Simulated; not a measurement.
# Ru8Lu8, PBE: a self-consistent calculation at fixed positions

Program: an electronic-structure code (development build), plane waves with its own PAW datasets. The cell is disordered. It was generated, and needn't be a real material.

## Input

Lengths are in Å, energies in eV and positions fractional. Keys for the starting density, mixing and convergence are left out.

```yaml
crystal:
  lattice:
    - [6.686992, 0.707984, -0.613449]
    - [0.347374, 6.617666, 0.953063]
    - [0.248828, 0.148975, 6.740265]
  atoms:
    - { symbol: Ru, position: [0.48906, 0.749245, 0.71687] }
    - { symbol: Ru, position: [0.975507, 0.993075, 0.567389] }
    - { symbol: Ru, position: [0.05305, 0.268567, 0.319977] }
    - { symbol: Ru, position: [0.592008, 0.153551, 0.018059] }
    - { symbol: Ru, position: [0.783251, 0.873156, 0.841825] }
    - { symbol: Ru, position: [0.579265, 0.752001, 0.109621] }
    - { symbol: Ru, position: [0.297241, 0.790443, 0.391618] }
    - { symbol: Ru, position: [0.970502, 0.579779, 0.071774] }
    - { symbol: Lu, position: [0.140379, 0.611395, 0.723236] }
    - { symbol: Lu, position: [0.900394, 0.296027, 0.843195] }
    - { symbol: Lu, position: [0.598726, 0.007194, 0.411413] }
    - { symbol: Lu, position: [0.820909, 0.579117, 0.435093] }
    - { symbol: Lu, position: [0.503664, 0.366384, 0.640416] }
    - { symbol: Lu, position: [0.264531, 0.003627, 0.911578] }
    - { symbol: Lu, position: [0.361801, 0.457353, 0.21876] }
    - { symbol: Lu, position: [0.947036, 0.9452, 0.183683] }
kpoints:
  mp_grid: { grid: [3, 3, 3], shift: [0.5, 0.0, 0.0] }
magnetization:
  spin_polarized: false
scf:
  occupations: { method: fermi_dirac }
  lower_state_search: "off"
hamiltonian:
  pseudopotentials: { kind: paw }
  xc: pbe
basis:
  ecutwfc: 420
```

## Result

- Free energy: -164881.3881 eV per cell, -10305.0868 eV per atom (its zero depends on the PAW datasets)
- Energy extrapolated to zero smearing: -164881.1229 eV per cell
- Valence electrons: 328
- k-points at the start of the run: 14
- Spin: not polarised

Electrons near each atom are the smooth valence density's integral over a sphere (radii in Å: Ru 1.40, Lu 1.40). The spheres may overlap, only waves up to 11 Å⁻¹ are summed, and the values aren't ionic charges.

| Atom | Electrons |
|---|---|
| Ru 1 | 15.55 |
| Ru 2 | 15.52 |
| Ru 3 | 15.36 |
| Ru 4 | 15.47 |
| Ru 5 | 15.65 |
| Ru 6 | 15.51 |
| Ru 7 | 15.40 |
| Ru 8 | 15.60 |
| Lu 9 | 23.39 |
| Lu 10 | 23.28 |
| Lu 11 | 23.35 |
| Lu 12 | 23.29 |
| Lu 13 | 23.24 |
| Lu 14 | 23.18 |
| Lu 15 | 23.24 |
| Lu 16 | 23.59 |

Long-wave Fourier components of the smooth valence density, as the integral over the cell of the density times exp(-iG·r), in electrons:

| h k l | d, Å | Re | Im |
|---|---|---|---|
| 1 0 0 | 6.664 | 7.89 | 11.6 |
| 0 0 1 | 6.633 | -0.15 | -0.36 |
| 0 1 0 | 6.524 | 7.80 | 21.1 |
| 0 1 1 | 5.122 | 23.8 | -14.7 |
| 1 1 0 | 5.066 | 3.89 | 16.4 |
| 1 0 -1 | 4.894 | 8.10 | -5.76 |
| 1 0 1 | 4.529 | 17.1 | -6.24 |
| 1 -1 0 | 4.342 | -6.36 | 14.0 |
| 0 1 -1 | 4.290 | 11.8 | -1.31 |
| 1 1 1 | 4.185 | 4.63 | 6.43 |
| 1 -1 -1 | 3.947 | -15.7 | 30.5 |
| 1 1 -1 | 3.884 | -17.2 | -22.6 |
| 1 -1 1 | 3.383 | 10.6 | -26.6 |
| 2 0 0 | 3.332 | 38.6 | 21.8 |

This state isn't known to be the ground state.
